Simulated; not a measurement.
# Mg2V4O8, PBE +U: a self-consistent calculation at fixed positions

Program: an electronic-structure code (development build), plane waves with its own PAW datasets. The cell matches entry 9012338 of the Crystallography Open Database, at 1.021 times its volume per atom.

## Input

Lengths are in Å, energies in eV and positions fractional. Keys for the starting density, mixing and convergence are left out.

```yaml
crystal:
  lattice:
    - [0.0, 4.23927971, 4.23927971]
    - [4.23927971, 0.0, 4.23927971]
    - [4.23927971, 4.23927971, 0.0]
  atoms:
    - { symbol: Mg, position: [0.0, 0.0, 0.0] }
    - { symbol: Mg, position: [0.25, 0.25, 0.25] }
    - { symbol: V, position: [0.625, 0.625, 0.625] }
    - { symbol: V, position: [0.125, 0.625, 0.625] }
    - { symbol: V, position: [0.625, 0.625, 0.125] }
    - { symbol: V, position: [0.625, 0.125, 0.625] }
    - { symbol: O, position: [0.384, 0.384, 0.384] }
    - { symbol: O, position: [0.402, 0.866, 0.866] }
    - { symbol: O, position: [0.384, 0.384, 0.848] }
    - { symbol: O, position: [0.866, 0.402, 0.866] }
    - { symbol: O, position: [0.848, 0.384, 0.384] }
    - { symbol: O, position: [0.866, 0.866, 0.866] }
    - { symbol: O, position: [0.384, 0.848, 0.384] }
    - { symbol: O, position: [0.866, 0.866, 0.402] }
kpoints:
  mp_grid: { grid: [4, 4, 4], shift: [0.0, 0.0, 0.0] }
magnetization:
  spin_polarized: true
scf:
  occupations: { method: tetrahedron }
hamiltonian:
  pseudopotentials: { kind: paw }
  xc: pbe
  hubbard:
    projectors: all-electron-ortho-atomic
    sites: [{ species: V, l: d, u_eff: 2.8 }]
basis:
  ecutwfc: 420
```

## Result

- Free energy: -20043.2365 eV per cell, -1431.6598 eV per atom (its zero depends on the PAW datasets)
- Valence electrons: 120
- k-points at the start of the run: 36 (the crystal's symmetry wasn't imposed)
- Spin: collinear
- Total spin moment of the cell: about 0.0 μB

Electrons near each atom are the smooth valence density's integral over a sphere (radii in Å: Mg 1.40, V 1.40, O 0.95). The spheres may overlap, only waves up to 11 Å⁻¹ are summed, and the values aren't ionic charges. The spin moments are the program's own, from other spheres that don't overlap.

| Atom | Electrons | Spin moment, μB |
|---|---|---|
| Mg 1 | 9.81 | 0.00 |
| Mg 2 | 9.81 | 0.00 |
| V 3 | 12.63 | 1.53 |
| V 4 | 12.63 | -1.53 |
| V 5 | 12.64 | -1.54 |
| V 6 | 12.64 | 1.54 |
| O 7 | 5.77 | 0.02 |
| O 8 | 5.77 | -0.02 |
| O 9 | 5.77 | 0.01 |
| O 10 | 5.77 | -0.01 |
| O 11 | 5.77 | -0.02 |
| O 12 | 5.77 | 0.02 |
| O 13 | 5.77 | -0.01 |
| O 14 | 5.77 | 0.01 |

Long-wave Fourier components of the smooth valence density, as its integral over the cell times exp(-iG·r), in electrons:

| h k l | d, Å | Re | Im |
|---|---|---|---|
| 0 0 1 | 4.895 | -9.18 | 9.18 |
| 0 1 0 | 4.895 | -9.19 | 9.19 |
| 1 0 0 | 4.895 | -9.16 | 9.16 |
| 1 1 1 | 4.895 | -9.16 | -9.16 |
| 0 1 1 | 4.239 | 0.00 | -0.03 |
| 0 1 -1 | 2.998 | 14.7 | 0.00 |
| 1 0 -1 | 2.998 | 14.7 | 0.00 |
| 1 1 2 | 2.998 | 14.7 | 0.00 |
| 1 -1 0 | 2.998 | 14.7 | 0.00 |
| 1 2 1 | 2.998 | 14.8 | 0.00 |
| 2 1 1 | 2.998 | 14.7 | 0.00 |
| 0 1 2 | 2.556 | 16.3 | 16.3 |
| 0 2 1 | 2.556 | 16.3 | 16.3 |
| 1 0 2 | 2.556 | 16.3 | 16.3 |

This state isn't known to be the ground state.
